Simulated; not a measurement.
# PrAg2PS4, LDA: a self-consistent calculation at fixed positions

Program: an electronic-structure code (development build), plane waves with its own PAW datasets. The cell is a known structure type with other elements put in, at an estimated volume. It was generated, and needn't be a real material.

## Input

Lengths are in Å, energies in eV and positions fractional. Keys for the starting density, mixing and convergence are left out.

```yaml
crystal:
  lattice:
    - [-3.309996, 3.309996, 4.067992]
    - [3.309996, -3.309996, 4.067992]
    - [3.309996, 3.309996, -4.067992]
  atoms:
    - { symbol: Pr, position: [0.5, 0.5, 0.0] }
    - { symbol: Ag, position: [0.75, 0.25, 0.5] }
    - { symbol: Ag, position: [0.25, 0.75, 0.5] }
    - { symbol: P, position: [0.0, 0.0, 0.0] }
    - { symbol: S, position: [0.32111, 0.32111, 0.36262] }
    - { symbol: S, position: [0.67889, 0.04151, 0.0] }
    - { symbol: S, position: [0.95849, 0.95849, 0.63738] }
    - { symbol: S, position: [0.04151, 0.67889, 0.0] }
kpoints:
  mp_grid: { grid: [4, 4, 4], shift: [0.0, 0.0, 0.0] }
magnetization:
  spin_polarized: false
scf:
  occupations: { method: fermi_dirac }
  lower_state_search: "off"
hamiltonian:
  pseudopotentials: { kind: paw }
  xc: lda
basis:
  ecutwfc: 420
```

## Result

- Free energy: -25874.5082 eV per cell, -3234.3135 eV per atom (its zero depends on the PAW datasets)
- Energy extrapolated to zero smearing: -25874.1584 eV per cell
- Valence electrons: 80
- k-points at the start of the run: 13
- Spin: not polarised

Electrons near each atom are the smooth valence density's integral over a sphere (radii in Å: Pr 1.40, Ag 1.40, P 1.39, S 1.32). The spheres may overlap, only waves up to 11 Å⁻¹ are summed, and the values aren't ionic charges.

| Atom | Electrons |
|---|---|
| Pr 1 | 10.33 |
| Ag 2 | 18.03 |
| Ag 3 | 18.03 |
| P 4 | 5.62 |
| S 5 | 5.47 |
| S 6 | 5.47 |
| S 7 | 5.47 |
| S 8 | 5.47 |

Long-wave Fourier components of the smooth valence density, as its integral over the cell times exp(-iG·r), in electrons:

| h k l | d, Å | Re | Im |
|---|---|---|---|
| 0 1 0 | 5.135 | -1.05 | 0.00 |
| 0 1 -1 | 5.135 | -1.05 | 0.00 |
| 1 0 0 | 5.135 | -1.05 | 0.00 |
| 1 0 -1 | 5.135 | -1.05 | 0.00 |
| 0 0 1 | 4.681 | -16.9 | 0.00 |
| 1 -1 0 | 4.681 | -16.9 | 0.00 |
| 1 1 -1 | 4.068 | -22.2 | 0.00 |
| 1 -1 1 | 3.310 | 27.5 | 0.00 |
| 1 -1 -1 | 3.310 | 27.5 | 0.00 |
| 0 2 -1 | 3.071 | 32.8 | -8.75 |
| 1 1 0 | 3.071 | 32.8 | 8.75 |
| 2 0 -1 | 3.071 | 32.8 | -8.75 |
| 1 1 -2 | 3.071 | 32.8 | 8.75 |
| 0 1 1 | 2.782 | -5.32 | 4.85 |

This state isn't known to be the ground state.
